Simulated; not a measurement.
# Si4N3O2, r2SCAN: a self-consistent calculation at fixed positions

Program: an electronic-structure code (development build), plane waves with its own PAW datasets. The cell is a crystal's, with a point defect. It was generated, and needn't be a real material.

## Input

Lengths are in Å, energies in eV and positions fractional. Keys for the starting density, mixing and convergence are left out.

```yaml
crystal:
  lattice:
    - [4.612297, 2.788907, 0.096707]
    - [4.58442, -2.743771, 0.001065]
    - [-0.053333, -0.084471, -4.97588]
  atoms:
    - { symbol: Si, position: [0.341022, 0.996688, 0.751295] }
    - { symbol: Si, position: [0.661855, 0.9473, 0.222595] }
    - { symbol: Si, position: [0.000297, 0.68967, 0.660879] }
    - { symbol: Si, position: [0.990984, 0.348978, 0.215594] }
    - { symbol: "N", position: [0.355975, 0.078427, 0.408532] }
    - { symbol: "N", position: [0.888321, 0.678655, 0.380423] }
    - { symbol: "N", position: [0.10377, 0.338621, 0.888474] }
    - { symbol: O, position: [0.218653, 0.775395, 0.769984] }
    - { symbol: O, position: [0.760564, 0.21621, 0.249593] }
kpoints:
  mp_grid: { grid: [4, 4, 4], shift: [0.0, 0.5, 0.5] }
magnetization:
  spin_polarized: false
scf:
  occupations: { method: fermi_dirac }
  lower_state_search: "off"
hamiltonian:
  pseudopotentials: { kind: paw }
  xc: r2scan
basis:
  ecutwfc: 500
```

## Result

- Free energy: -4851.1084 eV per cell, -539.0120 eV per atom (its zero depends on the PAW datasets)
- Energy extrapolated to zero smearing: -4851.0638 eV per cell
- Valence electrons: 43
- k-points at the start of the run: 32
- Spin: not polarised

Electrons near each atom are the smooth valence density's integral over a sphere (radii in Å: Si 1.40, N 1.02, O 0.95). The spheres may overlap, only waves up to 11 Å⁻¹ are summed, and the values aren't ionic charges.

| Atom | Electrons |
|---|---|
| Si 1 | 5.07 |
| Si 2 | 5.33 |
| Si 3 | 5.98 |
| Si 4 | 4.92 |
| N 5 | 5.14 |
| N 6 | 5.64 |
| N 7 | 5.10 |
| O 8 | 6.06 |
| O 9 | 5.84 |

Long-wave Fourier components of the smooth valence density, as its integral over the cell times exp(-iG·r), in electrons:

| h k l | d, Å | Re | Im |
|---|---|---|---|
| 0 0 1 | 4.973 | -3.05 | -2.78 |
| 1 0 0 | 4.759 | 7.39 | -2.97 |
| 0 1 0 | 4.719 | 3.94 | -0.78 |
| 1 1 0 | 4.597 | -6.13 | -0.74 |
| 1 0 -1 | 3.510 | -11.6 | -3.27 |
| 0 1 1 | 3.455 | -10.4 | -5.58 |
| 1 1 -1 | 3.412 | 1.78 | -4.05 |
| 0 1 -1 | 3.392 | 4.85 | -1.84 |
| 1 0 1 | 3.371 | 14.7 | 0.29 |
| 1 1 1 | 3.341 | 4.62 | 0.90 |
| 1 -1 0 | 2.765 | -8.73 | -3.53 |
| 2 1 0 | 2.692 | -5.62 | 3.10 |
| 1 2 0 | 2.670 | -2.32 | -0.04 |
| 0 0 2 | 2.486 | -7.22 | 9.05 |

This state isn't known to be the ground state.
